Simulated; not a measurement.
# Mg2Rb4, r2SCAN: a self-consistent calculation at fixed positions

Program: an electronic-structure code (development build), plane waves with its own PAW datasets. The cell is a known structure type with other elements put in, at an estimated volume. It was generated, and needn't be a real material.

## Input

Lengths are in Å, energies in eV and positions fractional. Keys for the starting density, mixing and convergence are left out.

```yaml
crystal:
  lattice:
    - [7.824882, 0.0, 0.0]
    - [0.0, 7.040148, 0.0]
    - [0.0, 0.0, 4.112761]
  atoms:
    - { symbol: Mg, position: [0.0, 0.0, 0.0] }
    - { symbol: Mg, position: [0.5, 0.5, 0.5] }
    - { symbol: Rb, position: [0.359, 0.27, 0.0] }
    - { symbol: Rb, position: [0.641, 0.73, 0.0] }
    - { symbol: Rb, position: [0.859, 0.23, 0.5] }
    - { symbol: Rb, position: [0.141, 0.77, 0.5] }
kpoints:
  mp_grid: { grid: [3, 3, 5], shift: [0.5, 0.0, 0.0] }
magnetization:
  spin_polarized: false
scf:
  occupations: { method: gaussian, width: 0.2769 }
  lower_state_search: "off"
hamiltonian:
  pseudopotentials: { kind: paw }
  xc: r2scan
basis:
  ecutwfc: 500
```

## Result

- Free energy: -16957.1007 eV per cell, -2826.1834 eV per atom (its zero depends on the PAW datasets)
- Energy extrapolated to zero smearing: -16957.0380 eV per cell
- Valence electrons: 56
- k-points at the start of the run: 12
- Spin: not polarised

Electrons near each atom are the smooth valence density's integral over a sphere (radii in Å: Mg 1.40, Rb 1.40). The spheres may overlap, only waves up to 11 Å⁻¹ are summed, and the values aren't ionic charges.

| Atom | Electrons |
|---|---|
| Mg 1 | 9.07 |
| Mg 2 | 9.07 |
| Rb 3 | 7.55 |
| Rb 4 | 7.55 |
| Rb 5 | 7.55 |
| Rb 6 | 7.55 |

Long-wave Fourier components of the smooth valence density, as its integral over the cell times exp(-iG·r), in electrons:

| h k l | d, Å | Re | Im |
|---|---|---|---|
| 1 1 0 | 5.234 | 19.6 | 0.00 |
| 1 -1 0 | 5.234 | 19.6 | 0.00 |
| 2 0 0 | 3.912 | 11.3 | 0.00 |
| 1 0 1 | 3.640 | 2.64 | 0.00 |
| 1 0 -1 | 3.640 | 2.64 | 0.00 |
| 0 1 1 | 3.551 | 12.9 | 0.00 |
| 0 1 -1 | 3.551 | 12.9 | 0.00 |
| 0 2 0 | 3.520 | -3.98 | 0.00 |
| 2 1 0 | 3.420 | 18.5 | 0.00 |
| 2 -1 0 | 3.420 | -18.5 | 0.00 |
| 1 1 1 | 3.234 | -14.0 | 0.00 |
| 1 1 -1 | 3.234 | -14.0 | 0.00 |
| 1 -1 1 | 3.234 | 14.0 | 0.00 |
| 1 -1 -1 | 3.234 | 14.0 | 0.00 |

This state isn't known to be the ground state.
